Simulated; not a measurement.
# V2O2, PBE +U: a self-consistent calculation at fixed positions

Program: an electronic-structure code (development build), plane waves with its own PAW datasets. The cell is a known structure type with other elements put in, at an estimated volume. It was generated, and needn't be a real material.

## Input

Lengths are in Å, energies in eV and positions fractional. Keys for the starting density, mixing and convergence are left out.

```yaml
crystal:
  lattice:
    - [4.35603748, 2.17801874, 2.17801874]
    - [2.17801874, 4.35603748, 2.17801874]
    - [2.17801874, 2.17801874, 4.35603748]
  atoms:
    - { symbol: V, position: [0.0, 0.0, 0.0], spin: 2.1 }
    - { symbol: V, position: [0.5, 0.5, 0.5], spin: 2.1 }
    - { symbol: O, position: [0.25, 0.25, 0.25] }
    - { symbol: O, position: [0.75, 0.75, 0.75] }
  symmetry: { detect: false, time_reversal: true }
kpoints:
  mp_grid: { grid: [7, 7, 7], shift: [0.0, 0.0, 0.0] }
magnetization:
  spin_polarized: true
scf:
  occupations: { method: gaussian, width: 0.0279 }
hamiltonian:
  pseudopotentials: { kind: paw }
  xc: pbe
  hubbard:
    projectors: all-electron-ortho-atomic
    sites: [{ species: V, l: d, u_eff: 6.08 }]
basis:
  ecutwfc: 420
```

## Result

- Free energy: -6956.7399 eV per cell, -1739.1850 eV per atom (its zero depends on the PAW datasets)
- Energy extrapolated to zero smearing: -6956.7399 eV per cell
- Valence electrons: 38
- k-points at the start of the run: 172
- Spin: collinear
- Total spin moment of the cell: about 0.0 μB

Electrons near each atom are the smooth valence density's integral over a sphere (radii in Å: V 1.40, O 0.95). The spheres may overlap, only waves up to 11 Å⁻¹ are summed, and the values aren't ionic charges. The spin moments are the program's own, from other spheres that don't overlap.

| Atom | Electrons | Spin moment, μB |
|---|---|---|
| V 1 | 12.26 | -2.31 |
| V 2 | 12.26 | 2.31 |
| O 3 | 5.79 | 0.00 |
| O 4 | 5.79 | 0.00 |

Long-wave Fourier components of the smooth valence density, as its integral over the cell times exp(-iG·r), in electrons:

| h k l | d, Å | Re | Im |
|---|---|---|---|
| 0 1 1 | 2.515 | 6.74 | 0.00 |
| 1 1 0 | 2.515 | 6.74 | 0.00 |
| 2 2 2 | 2.515 | 6.75 | 0.00 |
| 1 0 1 | 2.515 | 6.74 | 0.00 |
| 1 2 1 | 2.178 | 19.6 | 0.00 |
| 1 1 2 | 2.178 | 19.6 | 0.00 |
| 2 1 1 | 2.178 | 19.6 | 0.00 |
| 1 0 -1 | 1.540 | 11.8 | 0.00 |
| 2 3 3 | 1.540 | 11.9 | 0.00 |
| 0 1 -1 | 1.540 | 11.8 | 0.00 |
| 1 -1 0 | 1.540 | 11.8 | 0.00 |
| 3 2 3 | 1.540 | 11.9 | 0.00 |
| 3 3 2 | 1.540 | 11.9 | 0.00 |
| 0 0 2 | 1.313 | 3.14 | 0.00 |

This state isn't known to be the ground state.
